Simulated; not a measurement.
# MgRh6As4, PBE: a self-consistent calculation at fixed positions

Program: an electronic-structure code (development build), plane waves with its own PAW datasets. The cell is strained, with displaced atoms. It was generated, and needn't be a real material.

## Input

Lengths are in Å, energies in eV and positions fractional. Keys for the starting density, mixing and convergence are left out.

```yaml
crystal:
  lattice:
    - [3.556368, 6.268542, -0.229944]
    - [-3.736502, 6.372543, -0.130979]
    - [-0.049163, -0.103516, 3.68126]
  atoms:
    - { symbol: Mg, position: [0.002659, 0.993835, 0.977375] }
    - { symbol: Rh, position: [0.534261, 0.92659, 0.011846] }
    - { symbol: Rh, position: [0.939057, 0.523944, 0.011842] }
    - { symbol: Rh, position: [0.533193, 0.533148, 0.986755] }
    - { symbol: Rh, position: [0.190024, 0.619914, 0.494788] }
    - { symbol: Rh, position: [0.60805, 0.196697, 0.499933] }
    - { symbol: Rh, position: [0.202997, 0.195739, 0.497165] }
    - { symbol: As, position: [0.341957, 0.323702, 0.999889] }
    - { symbol: As, position: [0.804358, 0.378106, 0.500083] }
    - { symbol: As, position: [0.378591, 0.807471, 0.479157] }
    - { symbol: As, position: [0.815325, 0.803815, 0.48934] }
kpoints:
  mp_grid: { grid: [3, 3, 5], shift: [0.0, 0.0, 0.0] }
magnetization:
  spin_polarized: false
scf:
  occupations: { method: fermi_dirac }
  lower_state_search: "off"
hamiltonian:
  pseudopotentials: { kind: paw }
  xc: pbe
basis:
  ecutwfc: 420
```

## Result

- Free energy: -59771.0669 eV per cell, -5433.7334 eV per atom (its zero depends on the PAW datasets)
- Energy extrapolated to zero smearing: -59770.9865 eV per cell
- Valence electrons: 172
- k-points at the start of the run: 23
- Spin: not polarised

Electrons near each atom are the smooth valence density's integral over a sphere (radii in Å: Mg 1.40, Rh 1.40, As 1.40). The spheres may overlap, only waves up to 11 Å⁻¹ are summed, and the values aren't ionic charges.

| Atom | Electrons |
|---|---|
| Mg 1 | 8.81 |
| Rh 2 | 16.45 |
| Rh 3 | 16.43 |
| Rh 4 | 16.48 |
| Rh 5 | 16.49 |
| Rh 6 | 16.49 |
| Rh 7 | 16.46 |
| As 8 | 14.64 |
| As 9 | 14.47 |
| As 10 | 14.47 |
| As 11 | 14.48 |

Long-wave Fourier components of the smooth valence density, as its integral over the cell times exp(-iG·r), in electrons:

| h k l | d, Å | Re | Im |
|---|---|---|---|
| 0 1 0 | 6.394 | -14.9 | -1.80 |
| 1 1 0 | 6.311 | -14.0 | 2.35 |
| 1 0 0 | 6.232 | -15.6 | -2.73 |
| 1 2 0 | 3.692 | -6.57 | 2.40 |
| 0 0 1 | 3.676 | -14.9 | -2.57 |
| 1 -1 0 | 3.644 | -7.45 | -3.09 |
| 2 1 0 | 3.598 | -6.34 | 1.79 |
| 1 1 -1 | 3.258 | -8.90 | -6.89 |
| 1 0 -1 | 3.241 | -8.55 | 1.44 |
| 0 2 0 | 3.197 | -3.67 | 8.36 |
| 0 1 -1 | 3.193 | -10.7 | 1.62 |
| 0 1 1 | 3.181 | -6.16 | 0.95 |
| 2 2 0 | 3.155 | 2.69 | -6.66 |
| 2 0 0 | 3.116 | 1.70 | 7.30 |

This state isn't known to be the ground state.
